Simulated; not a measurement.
# Ir4Nd2, r2SCAN: a self-consistent calculation at fixed positions

Program: an electronic-structure code (development build), plane waves with its own PAW datasets. The cell is disordered. It was generated, and needn't be a real material.

## Input

Lengths are in Å, energies in eV and positions fractional. Keys for the starting density, mixing and convergence are left out.

```yaml
crystal:
  lattice:
    - [5.213376, 0.186672, -0.70422]
    - [0.804939, 4.905106, -0.28882]
    - [-1.582062, 0.008568, 4.834548]
  atoms:
    - { symbol: Ir, position: [0.539539, 0.143535, 0.052478] }
    - { symbol: Ir, position: [0.289162, 0.642518, 0.861301] }
    - { symbol: Ir, position: [0.153236, 0.99049, 0.187429] }
    - { symbol: Ir, position: [0.46983, 0.458486, 0.492327] }
    - { symbol: Nd, position: [0.726857, 0.918157, 0.623266] }
    - { symbol: Nd, position: [0.882648, 0.542953, 0.153298] }
kpoints:
  mp_grid: { grid: [4, 4, 4], shift: [0.0, 0.5, 0.0] }
magnetization:
  spin_polarized: false
scf:
  occupations: { method: fermi_dirac }
  lower_state_search: standard
hamiltonian:
  pseudopotentials: { kind: paw }
  xc: r2scan
basis:
  ecutwfc: 500
```

## Result

- Free energy: -62480.7932 eV per cell, -10413.4655 eV per atom (its zero depends on the PAW datasets)
- Energy extrapolated to zero smearing: -62480.5013 eV per cell
- Valence electrons: 96
- k-points at the start of the run: 32
- Spin: not polarised

Electrons near each atom are the smooth valence density's integral over a sphere (radii in Å: Ir 1.40, Nd 1.40). The spheres may overlap, only waves up to 11 Å⁻¹ are summed, and the values aren't ionic charges.

| Atom | Electrons |
|---|---|
| Ir 1 | 16.05 |
| Ir 2 | 16.18 |
| Ir 3 | 16.14 |
| Ir 4 | 16.15 |
| Nd 5 | 11.91 |
| Nd 6 | 11.82 |

Long-wave Fourier components of the smooth valence density, as the integral over the cell of the density times exp(-iG·r), in electrons:

| h k l | d, Å | Re | Im |
|---|---|---|---|
| 0 1 0 | 4.875 | -0.54 | 4.88 |
| 1 0 0 | 4.666 | -16.0 | -6.95 |
| 0 0 1 | 4.579 | 11.6 | -8.25 |
| 1 0 -1 | 4.310 | 7.19 | 1.50 |
| 1 1 0 | 3.713 | 11.7 | 14.5 |
| 1 1 -1 | 3.561 | 9.75 | -6.77 |
| 0 1 -1 | 3.367 | 18.1 | 5.73 |
| 0 1 1 | 3.309 | -1.56 | -7.72 |
| 1 -1 0 | 3.108 | 0.03 | -6.93 |
| 1 -1 -1 | 2.975 | 1.73 | -7.80 |
| 1 0 1 | 2.738 | 4.02 | -13.7 |
| 2 0 -1 | 2.566 | 3.31 | 6.19 |
| 1 0 -2 | 2.523 | -31.2 | 9.07 |
| 2 1 -1 | 2.489 | 14.3 | -12.9 |

This state isn't known to be the ground state. Spin polarisation was switched off, and a magnetic state may lie much lower.
